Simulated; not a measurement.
# Cd4Au4Eu4, PBE: a self-consistent calculation at fixed positions

Program: an electronic-structure code (development build), plane waves with its own PAW datasets. The cell is strained, with displaced atoms. It was generated, and needn't be a real material.

## Input

Lengths are in Å, energies in eV and positions fractional. Keys for the starting density, mixing and convergence are left out.

```yaml
crystal:
  lattice:
    - [7.680398, 0.032793, -0.036066]
    - [0.019566, 4.594807, 0.00936]
    - [-0.041959, 0.018251, 9.043876]
  atoms:
    - { symbol: Cd, position: [0.160017, 0.263503, 0.099584] }
    - { symbol: Cd, position: [0.341517, 0.692599, 0.57437] }
    - { symbol: Cd, position: [0.674937, 0.24393, 0.448301] }
    - { symbol: Cd, position: [0.843814, 0.731296, 0.941593] }
    - { symbol: Au, position: [0.230982, 0.244353, 0.349059] }
    - { symbol: Au, position: [0.245075, 0.765938, 0.877122] }
    - { symbol: Au, position: [0.745125, 0.254269, 0.143862] }
    - { symbol: Au, position: [0.733222, 0.784552, 0.606791] }
    - { symbol: Eu, position: [0.037652, 0.256901, 0.722059] }
    - { symbol: Eu, position: [0.475461, 0.797839, 0.184696] }
    - { symbol: Eu, position: [0.526475, 0.280664, 0.791546] }
    - { symbol: Eu, position: [0.936929, 0.681854, 0.313459] }
kpoints:
  mp_grid: { grid: [3, 4, 2], shift: [0.0, 0.0, 0.5] }
magnetization:
  spin_polarized: false
scf:
  occupations: { method: fermi_dirac }
  lower_state_search: "off"
hamiltonian:
  pseudopotentials: { kind: paw }
  xc: pbe
basis:
  ecutwfc: 420
```

## Result

- Free energy: -120659.8658 eV per cell, -10054.9888 eV per atom (its zero depends on the PAW datasets)
- Energy extrapolated to zero smearing: -120658.0558 eV per cell
- Valence electrons: 224
- k-points at the start of the run: 12
- Spin: not polarised

Electrons near each atom are the smooth valence density's integral over a sphere (radii in Å: Cd 1.40, Au 1.40, Eu 1.40). The spheres may overlap, only waves up to 11 Å⁻¹ are summed, and the values aren't ionic charges.

| Atom | Electrons |
|---|---|
| Cd 1 | 18.96 |
| Cd 2 | 18.72 |
| Cd 3 | 18.85 |
| Cd 4 | 18.70 |
| Au 5 | 17.96 |
| Au 6 | 17.81 |
| Au 7 | 17.85 |
| Au 8 | 17.86 |
| Eu 9 | 14.67 |
| Eu 10 | 14.68 |
| Eu 11 | 14.68 |
| Eu 12 | 14.74 |

Long-wave Fourier components of the smooth valence density, as its integral over the cell times exp(-iG·r), in electrons:

| h k l | d, Å | Re | Im |
|---|---|---|---|
| 0 0 1 | 9.043 | -0.92 | -5.06 |
| 1 0 0 | 7.680 | 0.79 | 3.25 |
| 1 0 -1 | 5.881 | 14.2 | -1.94 |
| 1 0 1 | 5.827 | 19.6 | -11.7 |
| 0 1 0 | 4.595 | -8.18 | -2.99 |
| 0 0 2 | 4.522 | -4.67 | -6.14 |
| 0 1 1 | 4.103 | -22.6 | 0.64 |
| 0 1 -1 | 4.090 | 27.6 | 2.96 |
| 1 1 0 | 3.958 | -8.16 | -1.27 |
| 1 -1 0 | 3.928 | -2.70 | 6.93 |
| 1 0 -2 | 3.913 | -11.2 | 0.84 |
| 1 0 2 | 3.881 | 5.68 | 22.6 |
| 2 0 0 | 3.840 | -43.0 | -3.36 |
| 1 1 -1 | 3.627 | -1.12 | -23.3 |

This state isn't known to be the ground state.
